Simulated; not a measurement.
# Ti2Sb2Ag2S4Cr2, PBE: a self-consistent calculation at fixed positions

Program: an electronic-structure code (development build), plane waves with its own PAW datasets. The cell is a stack of two films. It was generated, and needn't be a real material.

## Input

Lengths are in Å, energies in eV and positions fractional. Keys for the starting density, mixing and convergence are left out.

```yaml
crystal:
  lattice:
    - [6.71634, 0.073959, 0.074824]
    - [-0.385667, 3.87239, -0.027293]
    - [0.110591, -0.059696, 10.242942]
  atoms:
    - { symbol: Ti, position: [0.865684, 0.439031, 0.189097] }
    - { symbol: Ti, position: [0.384025, 0.441063, 0.191556] }
    - { symbol: Sb, position: [0.144156, 0.961364, 0.310806] }
    - { symbol: Sb, position: [0.615998, 0.887823, 0.055104] }
    - { symbol: Ag, position: [0.074761, 0.045853, 0.568281] }
    - { symbol: Ag, position: [0.143297, 0.574126, 0.844336] }
    - { symbol: S, position: [0.475676, 0.26485, 0.512284] }
    - { symbol: S, position: [0.559945, 0.780432, 0.810316] }
    - { symbol: S, position: [0.818736, 0.439258, 0.47631] }
    - { symbol: S, position: [0.907746, 0.98963, 0.77196] }
    - { symbol: Cr, position: [0.664939, 0.88428, 0.611477] }
    - { symbol: Cr, position: [0.729512, 0.349916, 0.886106] }
kpoints:
  mp_grid: { grid: [3, 5, 2], shift: [0.0, 0.0, 0.0] }
magnetization:
  spin_polarized: false
scf:
  occupations: { method: fermi_dirac }
  lower_state_search: "off"
hamiltonian:
  pseudopotentials: { kind: paw }
  xc: pbe
basis:
  ecutwfc: 420
```

## Result

- Free energy: -43509.7416 eV per cell, -3625.8118 eV per atom (its zero depends on the PAW datasets)
- Energy extrapolated to zero smearing: -43509.5161 eV per cell
- Valence electrons: 144
- k-points at the start of the run: 16
- Spin: not polarised

Electrons near each atom are the smooth valence density's integral over a sphere (radii in Å: Ti 1.40, Sb 1.40, Ag 1.40, S 1.32, Cr 1.40). The spheres may overlap, only waves up to 11 Å⁻¹ are summed, and the values aren't ionic charges.

| Atom | Electrons |
|---|---|
| Ti 1 | 10.52 |
| Ti 2 | 10.68 |
| Sb 3 | 13.21 |
| Sb 4 | 13.32 |
| Ag 5 | 18.15 |
| Ag 6 | 17.92 |
| S 7 | 5.24 |
| S 8 | 5.63 |
| S 9 | 5.26 |
| S 10 | 5.63 |
| Cr 11 | 13.57 |
| Cr 12 | 13.58 |

Long-wave Fourier components of the smooth valence density, as its integral over the cell times exp(-iG·r), in electrons:

| h k l | d, Å | Re | Im |
|---|---|---|---|
| 0 0 1 | 10.241 | 1.59 | 11.4 |
| 1 0 0 | 6.689 | 12.2 | 9.82 |
| 1 0 1 | 5.654 | -24.3 | 15.9 |
| 1 0 -1 | 5.548 | -4.53 | 4.47 |
| 0 0 2 | 5.120 | -4.35 | -4.91 |
| 1 0 2 | 4.107 | 3.87 | 26.9 |
| 1 0 -2 | 4.026 | -21.8 | 1.85 |
| 0 1 0 | 3.876 | 5.80 | 2.84 |
| 0 1 -1 | 3.640 | -21.2 | 1.53 |
| 0 1 1 | 3.611 | -34.7 | 7.31 |
| 1 -1 0 | 3.490 | 0.39 | 5.78 |
| 0 0 3 | 3.413 | -28.1 | 30.9 |
| 2 0 0 | 3.345 | -6.41 | -35.0 |
| 1 -1 1 | 3.325 | -42.0 | 2.64 |

This state isn't known to be the ground state.
